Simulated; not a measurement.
# Lu2O8P2, r2SCAN: a self-consistent calculation at fixed positions

Program: an electronic-structure code (development build), plane waves with its own PAW datasets. The cell is a crystal's, with a point defect. It was generated, and needn't be a real material.

## Input

Lengths are in Å, energies in eV and positions fractional. Keys for the starting density, mixing and convergence are left out.

```yaml
crystal:
  lattice:
    - [-3.290436, 3.388138, 3.031205]
    - [3.258439, -3.353631, 2.955394]
    - [3.425492, 3.488687, -2.99187]
  atoms:
    - { symbol: Lu, position: [0.872987, 0.121479, 0.74173] }
    - { symbol: Lu, position: [0.121704, 0.871634, 0.246825] }
    - { symbol: O, position: [0.62991, 0.377595, 0.250773] }
    - { symbol: P, position: [0.367306, 0.625359, 0.745891] }
    - { symbol: O, position: [0.640722, 0.212345, 0.424372] }
    - { symbol: O, position: [0.221406, 0.295097, 0.570146] }
    - { symbol: P, position: [0.284301, 0.215014, 0.073617] }
    - { symbol: O, position: [0.212142, 0.645416, 0.929654] }
    - { symbol: O, position: [0.356338, 0.779786, 0.573405] }
    - { symbol: O, position: [0.777272, 0.354937, 0.072682] }
    - { symbol: O, position: [0.708337, 0.783797, 0.929681] }
    - { symbol: O, position: [0.783593, 0.711158, 0.43009] }
kpoints:
  mp_grid: { grid: [4, 4, 4], shift: [0.5, 0.5, 0.5] }
magnetization:
  spin_polarized: false
scf:
  occupations: { method: fermi_dirac }
  lower_state_search: "off"
hamiltonian:
  pseudopotentials: { kind: paw }
  xc: r2scan
total_charge: -1
basis:
  ecutwfc: 500
```

## Result

- Free energy: -35539.7121 eV per cell, -2961.6427 eV per atom (its zero depends on the PAW datasets)
- Energy extrapolated to zero smearing: -35539.6594 eV per cell
- Valence electrons: 109
- k-points at the start of the run: 32
- Spin: not polarised

Electrons near each atom are the smooth valence density's integral over a sphere (radii in Å: Lu 1.40, O 0.95, P 1.39). The spheres may overlap, only waves up to 11 Å⁻¹ are summed, and the values aren't ionic charges.

| Atom | Electrons |
|---|---|
| Lu 1 | 23.26 |
| Lu 2 | 23.23 |
| O 3 | 5.96 |
| P 4 | 10.13 |
| O 5 | 5.70 |
| O 6 | 6.04 |
| P 7 | 6.04 |
| O 8 | 6.00 |
| O 9 | 6.03 |
| O 10 | 5.75 |
| O 11 | 5.93 |
| O 12 | 5.75 |

Long-wave Fourier components of the smooth valence density, as its integral over the cell times exp(-iG·r), in electrons:

| h k l | d, Å | Re | Im |
|---|---|---|---|
| 0 0 1 | 4.888 | -2.45 | -1.29 |
| 1 -1 0 | 4.697 | -1.73 | -1.06 |
| 1 0 0 | 4.540 | 19.5 | 3.69 |
| 0 1 -1 | 4.488 | -20.0 | 0.73 |
| 1 0 -1 | 4.483 | 18.0 | 0.12 |
| 0 1 0 | 4.433 | 18.3 | 1.38 |
| 1 -1 1 | 3.436 | -52.1 | 0.48 |
| 1 -1 -1 | 3.340 | 47.2 | -1.78 |
| 1 1 -1 | 2.993 | 2.05 | 3.03 |
| 1 0 1 | 2.764 | -8.48 | 2.65 |
| 0 1 -2 | 2.751 | -12.5 | 4.14 |
| 1 0 -2 | 2.725 | -12.7 | 1.32 |
| 0 1 1 | 2.714 | 10.6 | 5.43 |
| 2 -1 0 | 2.704 | -7.99 | 3.32 |

This state isn't known to be the ground state.
